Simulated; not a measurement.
# Cl4Lu2, revPBE: a self-consistent calculation at fixed positions

Program: an electronic-structure code (development build), plane waves with its own PAW datasets. The cell is a known structure type with other elements put in, at an estimated volume. It was generated, and needn't be a real material.

## Input

Lengths are in Å, energies in eV and positions fractional. Keys for the starting density, mixing and convergence are left out.

```yaml
crystal:
  lattice:
    - [-2.524013, 4.108934, 4.086082]
    - [5.048026, 0.0, 0.0]
    - [2.524013, 4.108934, -4.086082]
  atoms:
    - { symbol: Cl, position: [0.218, 0.16, 0.898] }
    - { symbol: Cl, position: [0.602, 0.16, 0.282] }
    - { symbol: Cl, position: [0.782, 0.84, 0.102] }
    - { symbol: Cl, position: [0.398, 0.84, 0.718] }
    - { symbol: Lu, position: [0.786, 0.536, 0.714] }
    - { symbol: Lu, position: [0.214, 0.464, 0.286] }
kpoints:
  mp_grid: { grid: [3, 4, 3], shift: [0.5, 0.5, 0.5] }
magnetization:
  spin_polarized: false
scf:
  occupations: { method: fermi_dirac }
  lower_state_search: "off"
hamiltonian:
  pseudopotentials: { kind: paw }
  xc: revpbe
basis:
  ecutwfc: 420
```

## Result

- Free energy: -33813.9168 eV per cell, -5635.6528 eV per atom (its zero depends on the PAW datasets)
- Energy extrapolated to zero smearing: -33813.8297 eV per cell
- Valence electrons: 78
- k-points at the start of the run: 12
- Spin: not polarised

Electrons near each atom are the smooth valence density's integral over a sphere (radii in Å: Cl 1.28, Lu 1.40). The spheres may overlap, only waves up to 11 Å⁻¹ are summed, and the values aren't ionic charges.

| Atom | Electrons |
|---|---|
| Cl 1 | 6.16 |
| Cl 2 | 6.16 |
| Cl 3 | 6.16 |
| Cl 4 | 6.16 |
| Lu 5 | 22.40 |
| Lu 6 | 22.40 |

Long-wave Fourier components of the smooth valence density, as its integral over the cell times exp(-iG·r), in electrons:

| h k l | d, Å | Re | Im |
|---|---|---|---|
| 0 0 1 | 5.795 | -2.65 | 0.00 |
| 1 0 0 | 5.795 | 2.65 | 0.00 |
| 0 1 0 | 4.295 | -28.0 | 0.00 |
| 1 -1 -1 | 4.295 | -28.0 | 0.00 |
| 1 0 1 | 4.109 | -24.6 | 0.00 |
| 1 0 -1 | 4.086 | 26.8 | 0.00 |
| 0 1 2 | 2.969 | 38.6 | 0.00 |
| 1 1 1 | 2.969 | 38.6 | 0.00 |
| 1 -1 1 | 2.969 | 38.6 | 0.00 |
| 2 -1 0 | 2.969 | 38.6 | 0.00 |
| 0 1 -1 | 2.962 | 19.3 | 0.00 |
| 1 1 0 | 2.962 | -19.3 | 0.00 |
| 1 -1 -2 | 2.962 | 19.3 | 0.00 |
| 2 -1 -1 | 2.962 | -19.3 | 0.00 |

This state isn't known to be the ground state.
